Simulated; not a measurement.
# TeSiTm2Cu2, PBE: a self-consistent calculation at fixed positions

Program: an electronic-structure code (development build), plane waves with its own PAW datasets. The cell is a crystal's, with a point defect. It was generated, and needn't be a real material.

## Input

Lengths are in Å, energies in eV and positions fractional. Keys for the starting density, mixing and convergence are left out.

```yaml
crystal:
  lattice:
    - [4.19966, -0.001539, -0.002245]
    - [-2.101163, 3.627788, -0.002452]
    - [-0.003895, -0.00716, 7.259583]
  atoms:
    - { symbol: Te, position: [0.364059, 0.690527, 0.759421] }
    - { symbol: Si, position: [0.665506, 0.362439, 0.248272] }
    - { symbol: Tm, position: [0.006996, 0.986837, 0.014354] }
    - { symbol: Tm, position: [0.976297, 0.964017, 0.495296] }
    - { symbol: Cu, position: [0.362632, 0.683281, 0.24338] }
    - { symbol: Cu, position: [0.67393, 0.334697, 0.756132] }
kpoints:
  mp_grid: { grid: [5, 5, 3], shift: [0.5, 0.0, 0.0] }
magnetization:
  spin_polarized: false
scf:
  occupations: { method: fermi_dirac }
  lower_state_search: "off"
hamiltonian:
  pseudopotentials: { kind: paw }
  xc: pbe
basis:
  ecutwfc: 420
```

## Result

- Free energy: -46691.7725 eV per cell, -7781.9621 eV per atom (its zero depends on the PAW datasets)
- Energy extrapolated to zero smearing: -46691.4283 eV per cell
- Valence electrons: 104
- k-points at the start of the run: 38
- Spin: not polarised

Electrons near each atom are the smooth valence density's integral over a sphere (radii in Å: Te 1.40, Si 1.40, Tm 1.40, Cu 1.40). The spheres may overlap, only waves up to 11 Å⁻¹ are summed, and the values aren't ionic charges.

| Atom | Electrons |
|---|---|
| Te 1 | 14.53 |
| Si 2 | 3.53 |
| Tm 3 | 21.07 |
| Tm 4 | 21.03 |
| Cu 5 | 18.85 |
| Cu 6 | 19.07 |

Long-wave Fourier components of the smooth valence density, as its integral over the cell times exp(-iG·r), in electrons:

| h k l | d, Å | Re | Im |
|---|---|---|---|
| 0 0 1 | 7.260 | 2.26 | 8.44 |
| 1 -1 0 | 3.636 | 14.0 | 5.29 |
| 1 0 0 | 3.633 | 9.12 | -2.81 |
| 0 0 2 | 3.630 | -9.26 | -0.96 |
| 0 1 0 | 3.627 | 14.8 | 15.0 |
| 1 0 -1 | 3.252 | 15.1 | 1.41 |
| 1 -1 1 | 3.251 | 14.9 | -7.92 |
| 1 -1 -1 | 3.251 | -16.9 | 7.48 |
| 0 1 -1 | 3.247 | -17.1 | 4.47 |
| 1 0 1 | 3.247 | -17.0 | -8.56 |
| 0 1 1 | 3.242 | 16.1 | -7.93 |
| 1 0 -2 | 2.570 | 49.9 | 7.41 |
| 1 -1 2 | 2.569 | 45.7 | -12.4 |
| 1 -1 -2 | 2.569 | 44.2 | -7.97 |

This state isn't known to be the ground state.
